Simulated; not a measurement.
# ZrK2B2O6, PBE: a self-consistent calculation at fixed positions

Program: an electronic-structure code (development build), plane waves with its own PAW datasets. The cell is strained, with displaced atoms. It was generated, and needn't be a real material.

## Input

Lengths are in Å, energies in eV and positions fractional. Keys for the starting density, mixing and convergence are left out.

```yaml
crystal:
  lattice:
    - [2.678404, 4.656976, -0.043455]
    - [-2.636957, 4.633046, -0.048545]
    - [-0.00819, -3.155384, 5.981875]
  atoms:
    - { symbol: Zr, position: [0.000936, 0.997467, 0.005121] }
    - { symbol: K, position: [0.205023, 0.202725, 0.631082] }
    - { symbol: K, position: [0.783648, 0.802304, 0.367608] }
    - { symbol: B, position: [0.387033, 0.410282, 0.199909] }
    - { symbol: B, position: [0.586397, 0.5829, 0.773877] }
    - { symbol: O, position: [0.263159, 0.246568, 0.207511] }
    - { symbol: O, position: [0.703253, 0.256989, 0.211358] }
    - { symbol: O, position: [0.246152, 0.707486, 0.214399] }
    - { symbol: O, position: [0.274611, 0.740406, 0.78054] }
    - { symbol: O, position: [0.761711, 0.739759, 0.793792] }
    - { symbol: O, position: [0.740809, 0.294846, 0.776595] }
kpoints:
  mp_grid: { grid: [4, 4, 3], shift: [0.0, 0.0, 0.0] }
magnetization:
  spin_polarized: false
scf:
  occupations: { method: fermi_dirac }
  lower_state_search: "off"
hamiltonian:
  pseudopotentials: { kind: paw }
  xc: pbe
basis:
  ecutwfc: 420
```

## Result

- Free energy: -10989.4009 eV per cell, -999.0364 eV per atom (its zero depends on the PAW datasets)
- Energy extrapolated to zero smearing: -10989.4009 eV per cell
- Valence electrons: 72
- k-points at the start of the run: 26
- Spin: not polarised

Electrons near each atom are the smooth valence density's integral over a sphere (radii in Å: Zr 1.40, K 1.40, B 1.15, O 0.95). The spheres may overlap, only waves up to 11 Å⁻¹ are summed, and the values aren't ionic charges.

| Atom | Electrons |
|---|---|
| Zr 1 | 10.26 |
| K 2 | 7.87 |
| K 3 | 7.87 |
| B 4 | 5.23 |
| B 5 | 4.83 |
| O 6 | 5.90 |
| O 7 | 5.83 |
| O 8 | 5.92 |
| O 9 | 5.82 |
| O 10 | 5.81 |
| O 11 | 5.91 |

Long-wave Fourier components of the smooth valence density, as the integral over the cell of the density times exp(-iG·r), in electrons:

| h k l | d, Å | Re | Im |
|---|---|---|---|
| 0 0 1 | 5.950 | 8.15 | -0.12 |
| 1 1 -1 | 4.516 | 4.33 | 0.43 |
| 1 0 0 | 4.474 | 5.85 | -0.30 |
| 0 1 0 | 4.438 | 5.39 | 0.00 |
| 1 0 -1 | 4.125 | 7.70 | -1.24 |
| 0 1 -1 | 4.105 | 6.93 | 1.21 |
| 1 1 0 | 4.087 | 8.22 | 1.55 |
| 1 1 -2 | 3.250 | 0.20 | 0.40 |
| 1 0 1 | 3.201 | 0.33 | 0.61 |
| 0 1 1 | 3.183 | -0.31 | -0.81 |
| 0 0 2 | 2.975 | -21.5 | -1.56 |
| 1 0 -2 | 2.839 | 22.8 | 0.03 |
| 0 1 -2 | 2.835 | 24.2 | 0.12 |
| 1 1 1 | 2.804 | 21.5 | 1.13 |

This state isn't known to be the ground state.
